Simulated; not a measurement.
# Pb2Pt4H8, r2SCAN: a self-consistent calculation at fixed positions

Program: an electronic-structure code (development build), plane waves with its own PAW datasets. The cell is a known structure type with other elements put in, then strained and with its atoms displaced. It was generated, and needn't be a real material.

## Input

Lengths are in Å, energies in eV and positions fractional. Keys for the starting density, mixing and convergence are left out.

```yaml
crystal:
  lattice:
    - [5.823049, -0.013901, -0.002104]
    - [-2.7137, 5.701298, -0.002022]
    - [-1.701256, -1.522701, 4.74008]
  atoms:
    - { symbol: Pb, position: [0.72304, 0.872251, 0.11099] }
    - { symbol: Pb, position: [0.230084, 0.12054, 0.878754] }
    - { symbol: Pt, position: [0.956941, 0.480746, 0.520356] }
    - { symbol: Pt, position: [0.541923, 0.042266, 0.52275] }
    - { symbol: Pt, position: [0.012196, 0.508032, 0.972599] }
    - { symbol: Pt, position: [0.494443, 0.468611, 0.497215] }
    - { symbol: H, position: [0.611532, 0.331521, 0.360243] }
    - { symbol: H, position: [0.426632, 0.732672, 0.653742] }
    - { symbol: H, position: [0.316395, 0.492303, 0.079282] }
    - { symbol: H, position: [0.654438, 0.490286, 0.884462] }
    - { symbol: H, position: [0.155041, 0.814091, 0.179387] }
    - { symbol: H, position: [0.812231, 0.149956, 0.793883] }
    - { symbol: H, position: [0.150743, 0.276005, 0.492929] }
    - { symbol: H, position: [0.866966, 0.732235, 0.513139] }
kpoints:
  mp_grid: { grid: [4, 4, 4], shift: [0.0, 0.5, 0.5] }
magnetization:
  spin_polarized: false
scf:
  occupations: { method: fermi_dirac }
  lower_state_search: "off"
hamiltonian:
  pseudopotentials: { kind: paw }
  xc: r2scan
basis:
  ecutwfc: 500
```

## Result

- Free energy: -74111.2236 eV per cell, -5293.6588 eV per atom (its zero depends on the PAW datasets)
- Energy extrapolated to zero smearing: -74111.1660 eV per cell
- Valence electrons: 108
- k-points at the start of the run: 32
- Spin: not polarised

Electrons near each atom are the smooth valence density's integral over a sphere (radii in Å: Pb 1.40, Pt 1.40, H 0.66). The spheres may overlap, only waves up to 11 Å⁻¹ are summed, and the values aren't ionic charges.

| Atom | Electrons |
|---|---|
| Pb 1 | 11.92 |
| Pb 2 | 11.93 |
| Pt 3 | 17.37 |
| Pt 4 | 17.12 |
| Pt 5 | 17.34 |
| Pt 6 | 17.23 |
| H 7 | 0.86 |
| H 8 | 0.60 |
| H 9 | 0.67 |
| H 10 | 0.63 |
| H 11 | 0.64 |
| H 12 | 0.78 |
| H 13 | 0.63 |
| H 14 | 0.62 |

Long-wave Fourier components of the smooth valence density, as its integral over the cell times exp(-iG·r), in electrons:

| h k l | d, Å | Re | Im |
|---|---|---|---|
| 0 1 0 | 5.420 | -16.4 | -7.58 |
| 1 -1 0 | 5.051 | -14.5 | -2.45 |
| 1 0 0 | 4.766 | -0.83 | 6.11 |
| 0 0 1 | 4.739 | -14.2 | 6.91 |
| 1 0 -1 | 4.412 | 16.1 | -11.9 |
| 0 1 -1 | 4.277 | 0.41 | 10.4 |
| 1 -1 -1 | 3.768 | 1.34 | 10.5 |
| 1 -1 1 | 3.211 | 14.0 | 1.19 |
| 1 1 -1 | 3.157 | -16.7 | 0.51 |
| 1 -2 0 | 3.124 | 14.7 | 3.80 |
| 0 1 1 | 3.123 | 15.7 | 6.66 |
| 1 1 0 | 2.924 | -27.8 | 3.58 |
| 1 0 1 | 2.820 | 27.0 | -3.03 |
| 2 -1 -1 | 2.812 | -16.2 | 4.73 |

This state isn't known to be the ground state.
